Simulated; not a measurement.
# NaNO2Pb2I2F2, a composed functional: a self-consistent calculation at fixed positions

Program: an electronic-structure code (development build), plane waves with its own PAW datasets. The cell is a stack of two films. It was generated, and needn't be a real material.

## Input

Lengths are in Å, energies in eV and positions fractional. Keys for the starting density, mixing and convergence are left out.

```yaml
crystal:
  lattice:
    - [4.254749, -1.9e-05, 0.000601]
    - [-0.31799, 4.231406, -5.7e-05]
    - [0.00175, -3.4e-05, 12.398673]
  atoms:
    - { symbol: Na, position: [0.522043, 0.186398, 0.11134] }
    - { symbol: "N", position: [0.082812, 0.782573, 0.118387] }
    - { symbol: O, position: [0.847968, 0.784661, 0.153122] }
    - { symbol: O, position: [0.125734, 0.475384, 0.060449] }
    - { symbol: Pb, position: [0.423229, 0.410825, 0.713242] }
    - { symbol: Pb, position: [0.879871, 0.973001, 0.478711] }
    - { symbol: I, position: [0.382375, 0.4345, 0.362162] }
    - { symbol: I, position: [0.856079, 0.969592, 0.84149] }
    - { symbol: F, position: [0.891217, 0.468997, 0.58569] }
    - { symbol: F, position: [0.373574, 0.967317, 0.58857] }
kpoints:
  mp_grid: { grid: [4, 4, 2], shift: [0.5, 0.5, 0.5] }
magnetization:
  spin_polarized: false
scf:
  occupations: { method: fermi_dirac, width: 0.0264 }
  lower_state_search: "off"
hamiltonian:
  pseudopotentials: { kind: paw }
  xc:
    exchange: { pbe: { weight: 1.0, kappa: 0.474, mu: 0.2347 } }
    correlation: pbe
basis:
  ecutwfc: 420
```

## Result

- Free energy: -43462.6242 eV per cell, -4346.2624 eV per atom (its zero depends on the PAW datasets)
- Energy extrapolated to zero smearing: -43462.6242 eV per cell
- Valence electrons: 102
- k-points at the start of the run: 16
- Spin: not polarised

Electrons near each atom are the smooth valence density's integral over a sphere (radii in Å: Na 1.40, N 1.02, O 0.95, Pb 1.40, I 1.40, F 0.96). The spheres may overlap, only waves up to 11 Å⁻¹ are summed, and the values aren't ionic charges.

| Atom | Electrons |
|---|---|
| Na 1 | 8.32 |
| N 2 | 6.11 |
| O 3 | 6.32 |
| O 4 | 5.59 |
| Pb 5 | 11.76 |
| Pb 6 | 11.79 |
| I 7 | 15.12 |
| I 8 | 15.07 |
| F 9 | 6.65 |
| F 10 | 6.66 |

Long-wave Fourier components of the smooth valence density, as its integral over the cell times exp(-iG·r), in electrons:

| h k l | d, Å | Re | Im |
|---|---|---|---|
| 0 0 1 | 12.399 | -10.6 | 3.69 |
| 0 0 2 | 6.199 | 2.50 | -7.39 |
| 1 0 0 | 4.243 | -0.09 | 2.49 |
| 0 1 0 | 4.231 | 1.73 | -5.11 |
| 0 0 3 | 4.133 | -12.3 | -19.0 |
| 1 0 1 | 4.015 | -1.20 | 7.43 |
| 1 0 -1 | 4.014 | 14.5 | 0.55 |
| 0 1 -1 | 4.005 | 4.30 | -5.05 |
| 0 1 1 | 4.005 | 6.39 | 12.2 |
| 1 0 2 | 3.502 | 8.10 | 4.52 |
| 1 0 -2 | 3.501 | 16.2 | 0.93 |
| 0 1 -2 | 3.495 | 6.99 | -1.84 |
| 0 1 2 | 3.495 | 9.03 | 6.38 |
| 1 -1 0 | 3.115 | 19.3 | 1.33 |

This state isn't known to be the ground state.
